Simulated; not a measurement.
# Ba2Cd2Sb2F2, PBEsol: a self-consistent calculation at fixed positions

Program: an electronic-structure code (development build), plane waves with its own PAW datasets. The cell is strained, with displaced atoms. It was generated, and needn't be a real material.

## Input

Lengths are in Å, energies in eV and positions fractional. Keys for the starting density, mixing and convergence are left out.

```yaml
crystal:
  lattice:
    - [4.718179, -0.048215, -0.13235]
    - [-0.048215, 4.53087, -0.073302]
    - [-0.28151, -0.155913, 10.013443]
  atoms:
    - { symbol: Ba, position: [0.257482, 0.303849, 0.326144], spin: 0.125 }
    - { symbol: Ba, position: [0.744044, 0.763401, 0.638001], spin: 0.125 }
    - { symbol: Cd, position: [0.297367, 0.777092, 0.961796], spin: 0.125 }
    - { symbol: Cd, position: [0.776295, 0.207291, 0.996595], spin: 0.125 }
    - { symbol: Sb, position: [0.308172, 0.242078, 0.820058], spin: 0.125 }
    - { symbol: Sb, position: [0.758562, 0.762868, 0.201275], spin: 0.125 }
    - { symbol: F, position: [0.250071, 0.731061, 0.491789], spin: 0.125 }
    - { symbol: F, position: [0.690302, 0.237146, 0.4869], spin: 0.125 }
kpoints:
  mp_grid: { grid: [4, 4, 2], shift: [0.5, 0.5, 0.5] }
magnetization:
  spin_polarized: true
scf:
  occupations: { method: fermi_dirac, width: 0.0324 }
hamiltonian:
  pseudopotentials: { kind: paw }
  xc: pbesol
basis:
  ecutwfc: 420
total_charge: -1.0
```

## Result

- Free energy: -42507.8533 eV per cell, -5313.4817 eV per atom (its zero depends on the PAW datasets)
- Energy extrapolated to zero smearing: -42507.8405 eV per cell
- Valence electrons: 105
- k-points at the start of the run: 16
- Spin: collinear, with every site's spin moment under 0.01 μB

Electrons near each atom are the smooth valence density's integral over a sphere (radii in Å: Ba 1.40, Cd 1.40, Sb 1.40, F 0.96). The spheres may overlap, only waves up to 11 Å⁻¹ are summed, and the values aren't ionic charges.

| Atom | Electrons |
|---|---|
| Ba 1 | 7.41 |
| Ba 2 | 7.37 |
| Cd 3 | 18.86 |
| Cd 4 | 18.78 |
| Sb 5 | 13.32 |
| Sb 6 | 13.20 |
| F 7 | 6.68 |
| F 8 | 6.68 |

Long-wave Fourier components of the smooth valence density, as its integral over the cell times exp(-iG·r), in electrons:

| h k l | d, Å | Re | Im |
|---|---|---|---|
| 0 0 1 | 9.998 | 24.6 | 2.17 |
| 0 0 2 | 4.999 | 22.4 | 11.6 |
| 1 0 0 | 4.712 | -8.65 | 0.89 |
| 0 1 0 | 4.528 | 6.99 | 0.65 |
| 1 0 -1 | 4.358 | -15.6 | 4.38 |
| 0 1 -1 | 4.176 | -0.37 | -4.92 |
| 1 0 1 | 4.172 | 13.8 | -5.70 |
| 0 1 1 | 4.075 | 16.6 | -0.25 |
| 1 0 -2 | 3.530 | -28.2 | 6.55 |
| 0 1 -2 | 3.412 | -9.32 | -1.13 |
| 1 0 2 | 3.336 | 23.8 | -4.08 |
| 0 0 3 | 3.333 | 4.25 | 14.2 |
| 0 1 2 | 3.303 | 19.8 | -1.62 |
| 1 -1 0 | 3.302 | -12.2 | 4.81 |

This state isn't known to be the ground state.
